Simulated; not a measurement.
# Sr2InTaS6, a composed functional: a self-consistent calculation at fixed positions

Program: an electronic-structure code (development build), plane waves with its own PAW datasets. The cell is a known structure type with other elements put in, at an estimated volume. It was generated, and needn't be a real material.

## Input

Lengths are in Å, energies in eV and positions fractional. Keys for the starting density, mixing and convergence are left out.

```yaml
crystal:
  lattice:
    - [0.0, 6.683937, 0.0]
    - [6.683937, 0.0, 0.0]
    - [3.341968, 3.341968, -4.738489]
  atoms:
    - { symbol: Sr, position: [0.75, 0.25, 0.5] }
    - { symbol: Sr, position: [0.25, 0.75, 0.5] }
    - { symbol: In, position: [0.0, 0.0, 0.0] }
    - { symbol: Ta, position: [0.5, 0.5, 0.0] }
    - { symbol: S, position: [0.2641, 0.2641, 0.4718] }
    - { symbol: S, position: [0.7359, 0.7359, 0.5282] }
    - { symbol: S, position: [0.28, 0.2229, 0.0] }
    - { symbol: S, position: [0.2229, 0.72, 0.0] }
    - { symbol: S, position: [0.72, 0.7771, 0.0] }
    - { symbol: S, position: [0.7771, 0.28, 0.0] }
kpoints:
  mp_grid: { grid: [4, 4, 4], shift: [0.0, 0.0, 0.5] }
magnetization:
  spin_polarized: false
scf:
  occupations: { method: fermi_dirac }
  lower_state_search: "off"
hamiltonian:
  pseudopotentials: { kind: paw }
  xc: { exchange: { b88: 0.45, pbe: 0.55 }, correlation: vwn5 }
basis:
  ecutwfc: 420
```

## Result

- Free energy: -28417.1371 eV per cell, -2841.7137 eV per atom (its zero depends on the PAW datasets)
- Energy extrapolated to zero smearing: -28417.1366 eV per cell
- Valence electrons: 82
- k-points at the start of the run: 12
- Spin: not polarised

Electrons near each atom are the smooth valence density's integral over a sphere (radii in Å: Sr 1.40, In 1.40, Ta 1.40, S 1.32). The spheres may overlap, only waves up to 11 Å⁻¹ are summed, and the values aren't ionic charges.

| Atom | Electrons |
|---|---|
| Sr 1 | 7.96 |
| Sr 2 | 7.96 |
| In 3 | 11.81 |
| Ta 4 | 11.66 |
| S 5 | 5.66 |
| S 6 | 5.66 |
| S 7 | 5.62 |
| S 8 | 5.62 |
| S 9 | 5.62 |
| S 10 | 5.62 |

Long-wave Fourier components of the smooth valence density, as its integral over the cell times exp(-iG·r), in electrons:

| h k l | d, Å | Re | Im |
|---|---|---|---|
| 0 1 1 | 5.462 | -0.59 | 0.00 |
| 1 0 1 | 5.462 | -0.59 | 0.00 |
| 0 1 0 | 5.462 | -0.59 | 0.00 |
| 1 0 0 | 5.462 | -0.59 | 0.00 |
| 0 0 1 | 4.739 | 14.9 | 0.00 |
| 1 1 1 | 4.726 | 14.1 | 0.00 |
| 1 -1 0 | 4.726 | 14.1 | 0.00 |
| 1 1 2 | 3.346 | 19.0 | 0.00 |
| 1 -1 -1 | 3.346 | 19.0 | 0.00 |
| 1 1 0 | 3.346 | 19.0 | 0.00 |
| 1 -1 1 | 3.346 | 19.0 | 0.00 |
| 0 2 1 | 3.342 | 20.2 | 0.00 |
| 2 0 1 | 3.342 | 20.2 | 0.00 |
| 0 1 2 | 2.856 | 2.40 | 0.00 |

This state isn't known to be the ground state.
